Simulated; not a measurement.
# O10La3Re2, PBEsol: a self-consistent calculation at fixed positions

Program: an electronic-structure code (development build), plane waves with its own PAW datasets. The cell is strained, with displaced atoms. It was generated, and needn't be a real material.

## Input

Lengths are in Å, energies in eV and positions fractional. Keys for the starting density, mixing and convergence are left out.

```yaml
crystal:
  lattice:
    - [3.976553, 4.012438, 0.079308]
    - [3.761692, -3.796621, 0.062375]
    - [2.878185, 0.069654, -6.184257]
  atoms:
    - { symbol: O, position: [0.676797, 0.67028, 0.52375] }
    - { symbol: O, position: [0.323567, 0.329029, 0.475923] }
    - { symbol: O, position: [0.889631, 0.89688, 0.72875] }
    - { symbol: O, position: [0.086544, 0.086478, 0.278859] }
    - { symbol: La, position: [0.253636, 0.742698, 0.502676] }
    - { symbol: La, position: [0.744839, 0.250421, 0.493285] }
    - { symbol: O, position: [0.395754, 0.87096, 0.791039] }
    - { symbol: O, position: [0.139226, 0.611285, 0.218093] }
    - { symbol: O, position: [0.604435, 0.122649, 0.216305] }
    - { symbol: O, position: [0.870709, 0.401878, 0.79716] }
    - { symbol: La, position: [0.994192, 0.004206, 0.999722] }
    - { symbol: Re, position: [0.636096, 0.634866, 0.832882] }
    - { symbol: Re, position: [0.358433, 0.367443, 0.171427] }
    - { symbol: O, position: [0.657671, 0.63353, 0.093138] }
    - { symbol: O, position: [0.341392, 0.352615, 0.906266] }
kpoints:
  mp_grid: { grid: [4, 4, 3], shift: [0.0, 0.5, 0.5] }
magnetization:
  spin_polarized: false
scf:
  occupations: { method: fermi_dirac, width: 0.03 }
  lower_state_search: "off"
hamiltonian:
  pseudopotentials: { kind: paw }
  xc: pbesol
basis:
  ecutwfc: 420
```

## Result

- Free energy: -45580.4478 eV per cell, -3038.6965 eV per atom (its zero depends on the PAW datasets)
- Energy extrapolated to zero smearing: -45580.4387 eV per cell
- Valence electrons: 123
- k-points at the start of the run: 24
- Spin: not polarised

Electrons near each atom are the smooth valence density's integral over a sphere (radii in Å: O 0.95, La 1.40, Re 1.40). The spheres may overlap, only waves up to 11 Å⁻¹ are summed, and the values aren't ionic charges.

| Atom | Electrons |
|---|---|
| O 1 | 5.72 |
| O 2 | 5.74 |
| O 3 | 5.87 |
| O 4 | 5.79 |
| La 5 | 8.28 |
| La 6 | 8.27 |
| O 7 | 5.71 |
| O 8 | 5.76 |
| O 9 | 5.70 |
| O 10 | 5.76 |
| La 11 | 8.33 |
| Re 12 | 15.33 |
| Re 13 | 14.98 |
| O 14 | 5.83 |
| O 15 | 5.77 |

Long-wave Fourier components of the smooth valence density, as the integral over the cell of the density times exp(-iG·r), in electrons:

| h k l | d, Å | Re | Im |
|---|---|---|---|
| 0 0 1 | 6.236 | 5.64 | -0.52 |
| 1 0 0 | 5.378 | -11.6 | 0.45 |
| 0 1 0 | 5.108 | -12.6 | 0.56 |
| 1 0 1 | 4.878 | -20.2 | 0.18 |
| 0 1 1 | 4.685 | -21.1 | -0.38 |
| 1 -1 0 | 3.900 | 24.8 | 0.96 |
| 1 1 1 | 3.806 | 18.6 | -3.01 |
| 1 0 -1 | 3.568 | 13.9 | 0.75 |
| 1 1 0 | 3.534 | 5.94 | 0.62 |
| 0 1 -1 | 3.481 | 13.0 | 0.15 |
| 1 -1 -1 | 3.311 | 14.9 | -0.26 |
| 1 -1 1 | 3.302 | 15.2 | 0.28 |
| 1 0 2 | 3.148 | -3.13 | 0.78 |
| 0 0 2 | 3.118 | -8.17 | 2.07 |

This state isn't known to be the ground state.
